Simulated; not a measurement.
# RhZr, a composed functional: a self-consistent calculation at fixed positions

Program: an electronic-structure code (development build), plane waves with its own PAW datasets. The cell matches entry 1523941 of the Crystallography Open Database, at 1.046 times its volume per atom.

## Input

Lengths are in Å, energies in eV and positions fractional. Keys for the starting density, mixing and convergence are left out.

```yaml
crystal:
  lattice:
    - [3.30463839, 0.0, 0.0]
    - [0.0, 3.30463839, 0.0]
    - [0.0, 0.0, 3.30463839]
  atoms:
    - { symbol: Rh, position: [0.0, 0.0, 0.0] }
    - { symbol: Zr, position: [0.5, 0.5, 0.5] }
kpoints:
  mp_grid: { grid: [5, 5, 5], shift: [0.5, 0.5, 0.5] }
magnetization:
  spin_polarized: false
scf:
  occupations: { method: fermi_dirac }
  lower_state_search: "off"
hamiltonian:
  pseudopotentials: { kind: paw }
  xc: { exchange: { rpw86: 0.89, rpbe: 0.11 }, correlation: lyp }
basis:
  ecutwfc: 420
```

## Result

- Free energy: -10659.3811 eV per cell, -5329.6906 eV per atom (its zero depends on the PAW datasets)
- Energy extrapolated to zero smearing: -10659.3563 eV per cell
- Valence electrons: 29
- k-points at the start of the run: 10
- Spin: not polarised

Electrons near each atom are the smooth valence density's integral over a sphere (radii in Å: Rh 1.40, Zr 1.40). The spheres may overlap, only waves up to 11 Å⁻¹ are summed, and the values aren't ionic charges.

| Atom | Electrons |
|---|---|
| Rh 1 | 16.38 |
| Zr 2 | 10.08 |

Long-wave Fourier components of the smooth valence density, as its integral over the cell times exp(-iG·r), in electrons:

| h k l | d, Å | Re | Im |
|---|---|---|---|
| 0 0 1 | 3.305 | 5.04 | 0.00 |
| 0 1 0 | 3.305 | 5.04 | 0.00 |
| 1 0 0 | 3.305 | 5.04 | 0.00 |
| 0 1 1 | 2.337 | 12.5 | 0.00 |
| 0 1 -1 | 2.337 | 12.5 | 0.00 |
| 1 0 1 | 2.337 | 12.5 | 0.00 |
| 1 0 -1 | 2.337 | 12.5 | 0.00 |
| 1 1 0 | 2.337 | 12.5 | 0.00 |
| 1 -1 0 | 2.337 | 12.5 | 0.00 |
| 1 1 1 | 1.908 | 3.23 | 0.00 |
| 1 1 -1 | 1.908 | 3.23 | 0.00 |
| 1 -1 1 | 1.908 | 3.23 | 0.00 |
| 1 -1 -1 | 1.908 | 3.23 | 0.00 |
| 0 0 2 | 1.652 | 6.67 | 0.00 |

This state isn't known to be the ground state.
